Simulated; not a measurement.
# B2Lu, r2SCAN: a self-consistent calculation at fixed positions

Program: an electronic-structure code (development build), plane waves with its own PAW datasets. The cell is a known structure type with other elements put in, at an estimated volume. It was generated, and needn't be a real material.

## Input

Lengths are in Å, energies in eV and positions fractional. Keys for the starting density, mixing and convergence are left out.

```yaml
crystal:
  lattice:
    - [3.525313, 0.0, 0.0]
    - [-1.762657, 3.053014, 0.0]
    - [0.0, 0.0, 3.387]
  atoms:
    - { symbol: B, position: [0.3333, 0.6667, 0.5] }
    - { symbol: B, position: [0.6666, 0.3333, 0.5] }
    - { symbol: Lu, position: [0.0, 0.0, 0.0] }
kpoints:
  mp_grid: { grid: [6, 6, 5], shift: [0.0, 0.0, 0.0] }
magnetization:
  spin_polarized: false
scf:
  occupations: { method: gaussian, width: 0.0457 }
  lower_state_search: "off"
hamiltonian:
  pseudopotentials: { kind: paw }
  xc: r2scan
basis:
  ecutwfc: 500
```

## Result

- Free energy: -15058.2850 eV per cell, -5019.4283 eV per atom (its zero depends on the PAW datasets)
- Energy extrapolated to zero smearing: -15058.2817 eV per cell
- Valence electrons: 31
- k-points at the start of the run: 39
- Spin: not polarised

Electrons near each atom are the smooth valence density's integral over a sphere (radii in Å: B 1.15, Lu 1.40). The spheres may overlap, only waves up to 11 Å⁻¹ are summed, and the values aren't ionic charges.

| Atom | Electrons |
|---|---|
| B 1 | 2.78 |
| B 2 | 2.78 |
| Lu 3 | 23.11 |

Long-wave Fourier components of the smooth valence density, as its integral over the cell times exp(-iG·r), in electrons:

| h k l | d, Å | Re | Im |
|---|---|---|---|
| 0 0 1 | 3.387 | 15.2 | 0.00 |
| 0 1 0 | 3.053 | 15.9 | 0.00 |
| 1 -1 0 | 3.053 | 15.9 | 0.00 |
| 1 0 0 | 3.053 | 15.9 | 0.00 |
| 0 1 1 | 2.268 | 14.8 | 0.00 |
| 0 1 -1 | 2.268 | 14.8 | 0.00 |
| 1 0 1 | 2.268 | 14.9 | 0.00 |
| 1 0 -1 | 2.268 | 14.9 | 0.00 |
| 1 -1 1 | 2.268 | 14.9 | 0.00 |
| 1 -1 -1 | 2.268 | 14.9 | 0.00 |
| 1 1 0 | 1.763 | 11.2 | 0.00 |
| 1 -2 0 | 1.763 | 11.2 | 0.00 |
| 2 -1 0 | 1.763 | 11.2 | 0.00 |
| 0 0 2 | 1.694 | 10.5 | 0.00 |

This state isn't known to be the ground state.
